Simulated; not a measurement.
# GeNbAu2Se4, a composed functional: a self-consistent calculation at fixed positions

Program: an electronic-structure code (development build), plane waves with its own PAW datasets. The cell is a known structure type with other elements put in, at an estimated volume. It was generated, and needn't be a real material.

## Input

Lengths are in Å, energies in eV and positions fractional. Keys for the starting density, mixing and convergence are left out.

```yaml
crystal:
  lattice:
    - [-3.4332315, 3.5329504, 4.0145169]
    - [3.4332315, -3.5329504, 4.0145169]
    - [3.4332315, 3.5329504, -4.0145169]
  atoms:
    - { symbol: Ge, position: [0.5, 0.5, 0.0] }
    - { symbol: Nb, position: [0.0, 0.0, 0.0] }
    - { symbol: Au, position: [0.7092, 0.2092, 0.5] }
    - { symbol: Au, position: [0.2908, 0.7908, 0.5] }
    - { symbol: Se, position: [0.85125, 0.85325, 0.384] }
    - { symbol: Se, position: [0.46925, 0.46725, 0.616] }
    - { symbol: Se, position: [0.14875, 0.53275, 0.002] }
    - { symbol: Se, position: [0.53075, 0.14675, 0.998] }
kpoints:
  mp_grid: { grid: [4, 4, 4], shift: [0.0, 0.0, 0.0] }
magnetization:
  spin_polarized: false
scf:
  occupations: { method: fermi_dirac }
  lower_state_search: "off"
hamiltonian:
  pseudopotentials: { kind: paw }
  xc: { exchange: rpbe, correlation: vwn5 }
basis:
  ecutwfc: 420
```

## Result

- Free energy: -57509.0499 eV per cell, -7188.6312 eV per atom (its zero depends on the PAW datasets)
- Energy extrapolated to zero smearing: -57508.8778 eV per cell
- Valence electrons: 129
- k-points at the start of the run: 18
- Spin: not polarised

Electrons near each atom are the smooth valence density's integral over a sphere (radii in Å: Ge 1.40, Nb 1.40, Au 1.40, Se 1.40). The spheres may overlap, only waves up to 11 Å⁻¹ are summed, and the values aren't ionic charges.

| Atom | Electrons |
|---|---|
| Ge 1 | 13.42 |
| Nb 2 | 10.90 |
| Au 3 | 17.88 |
| Au 4 | 17.88 |
| Se 5 | 15.15 |
| Se 6 | 15.15 |
| Se 7 | 15.15 |
| Se 8 | 15.15 |

Long-wave Fourier components of the smooth valence density, as its integral over the cell times exp(-iG·r), in electrons:

| h k l | d, Å | Re | Im |
|---|---|---|---|
| 0 1 -1 | 5.304 | -20.8 | 0.00 |
| 1 0 0 | 5.304 | -20.8 | 0.00 |
| 1 0 -1 | 5.218 | -4.15 | 0.00 |
| 0 1 0 | 5.218 | -4.15 | 0.00 |
| 0 0 1 | 4.924 | -2.94 | 0.00 |
| 1 -1 0 | 4.924 | -2.94 | 0.00 |
| 1 1 -1 | 4.014 | -27.0 | 0.00 |
| 1 -1 1 | 3.533 | 9.75 | 0.00 |
| 1 -1 -1 | 3.433 | 8.62 | 0.00 |
| 1 1 -2 | 3.111 | 35.5 | 35.2 |
| 0 2 -1 | 3.111 | 35.5 | -35.2 |
| 1 1 0 | 3.111 | 35.5 | 35.2 |
| 2 0 -1 | 3.111 | 35.5 | -35.2 |
| 0 1 -2 | 2.925 | 8.83 | -23.0 |

This state isn't known to be the ground state.
